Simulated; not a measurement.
# Co2Cu4O6, PBE +U: a self-consistent calculation at fixed positions

Program: an electronic-structure code (development build), plane waves with its own PAW datasets. The cell matches entry 2002500 of the Crystallography Open Database, at 1.035 times its volume per atom.

## Input

Lengths are in Å, energies in eV and positions fractional. Keys for the starting density, mixing and convergence are left out.

```yaml
crystal:
  lattice:
    - [9.5182156, 0.0, 0.0]
    - [0.0, 4.02651325, 0.0]
    - [0.0, 0.0, 3.23529293]
  atoms:
    - { symbol: Co, position: [0.25, 0.25, 0.3432] }
    - { symbol: Co, position: [0.75, 0.75, 0.6568] }
    - { symbol: Cu, position: [0.0843, 0.75, 0.8067] }
    - { symbol: Cu, position: [0.4157, 0.75, 0.8067] }
    - { symbol: Cu, position: [0.5843, 0.25, 0.1933] }
    - { symbol: Cu, position: [0.9157, 0.25, 0.1933] }
    - { symbol: O, position: [0.25, 0.75, 0.437] }
    - { symbol: O, position: [0.75, 0.25, 0.563] }
    - { symbol: O, position: [0.09, 0.25, 0.866] }
    - { symbol: O, position: [0.41, 0.25, 0.866] }
    - { symbol: O, position: [0.59, 0.75, 0.134] }
    - { symbol: O, position: [0.91, 0.75, 0.134] }
kpoints:
  mp_grid: { grid: [2, 5, 6], shift: [0.0, 0.5, 0.0] }
magnetization:
  spin_polarized: true
scf:
  occupations: { method: fermi_dirac }
hamiltonian:
  pseudopotentials: { kind: paw }
  xc: pbe
  hubbard:
    projectors: all-electron-ortho-atomic
    sites:
      - { species: Co, l: d, u: 3.27, j: 0.93 }
      - { species: Cu, l: d, u: 2.65, j: 0.83 }
basis:
  ecutwfc: 420
```

## Result

- Free energy: -40146.6037 eV per cell, -3345.5503 eV per atom (its zero depends on the PAW datasets)
- Energy extrapolated to zero smearing: -40146.5354 eV per cell
- Valence electrons: 146
- k-points at the start of the run: 32 (the crystal's symmetry wasn't imposed)
- Spin: collinear
- Total spin moment of the cell: about 4.8 μB

Electrons near each atom are the smooth valence density's integral over a sphere (radii in Å: Co 1.39, Cu 1.40, O 0.95). The spheres may overlap, only waves up to 11 Å⁻¹ are summed, and the values aren't ionic charges. The spin moments are the program's own, from other spheres that don't overlap.

| Atom | Electrons | Spin moment, μB |
|---|---|---|
| Co 1 | 16.35 | 2.50 |
| Co 2 | 16.35 | 2.50 |
| Cu 3 | 18.89 | -0.17 |
| Cu 4 | 18.89 | -0.17 |
| Cu 5 | 18.89 | -0.17 |
| Cu 6 | 18.89 | -0.17 |
| O 7 | 5.67 | 0.03 |
| O 8 | 5.67 | 0.03 |
| O 9 | 5.64 | 0.00 |
| O 10 | 5.64 | 0.00 |
| O 11 | 5.64 | 0.00 |
| O 12 | 5.64 | 0.00 |

Long-wave Fourier components of the smooth valence density, as its integral over the cell times exp(-iG·r), in electrons:

| h k l | d, Å | Re | Im |
|---|---|---|---|
| 2 0 0 | 4.759 | 1.93 | 0.00 |
| 1 1 0 | 3.708 | 3.86 | 0.00 |
| 1 -1 0 | 3.708 | -3.86 | 0.00 |
| 0 0 1 | 3.235 | 10.4 | 0.00 |
| 1 0 1 | 3.063 | 10.4 | 0.00 |
| 1 0 -1 | 3.063 | -10.4 | 0.00 |
| 2 0 1 | 2.676 | 34.4 | 0.00 |
| 2 0 -1 | 2.676 | 34.4 | 0.00 |
| 0 1 1 | 2.522 | -54.1 | 0.00 |
| 0 1 -1 | 2.522 | 54.1 | 0.00 |
| 3 1 0 | 2.492 | 52.3 | 0.00 |
| 3 -1 0 | 2.492 | -52.3 | 0.00 |
| 1 1 1 | 2.438 | 9.11 | 0.00 |
| 1 1 -1 | 2.438 | 9.13 | 0.00 |

This state isn't known to be the ground state.
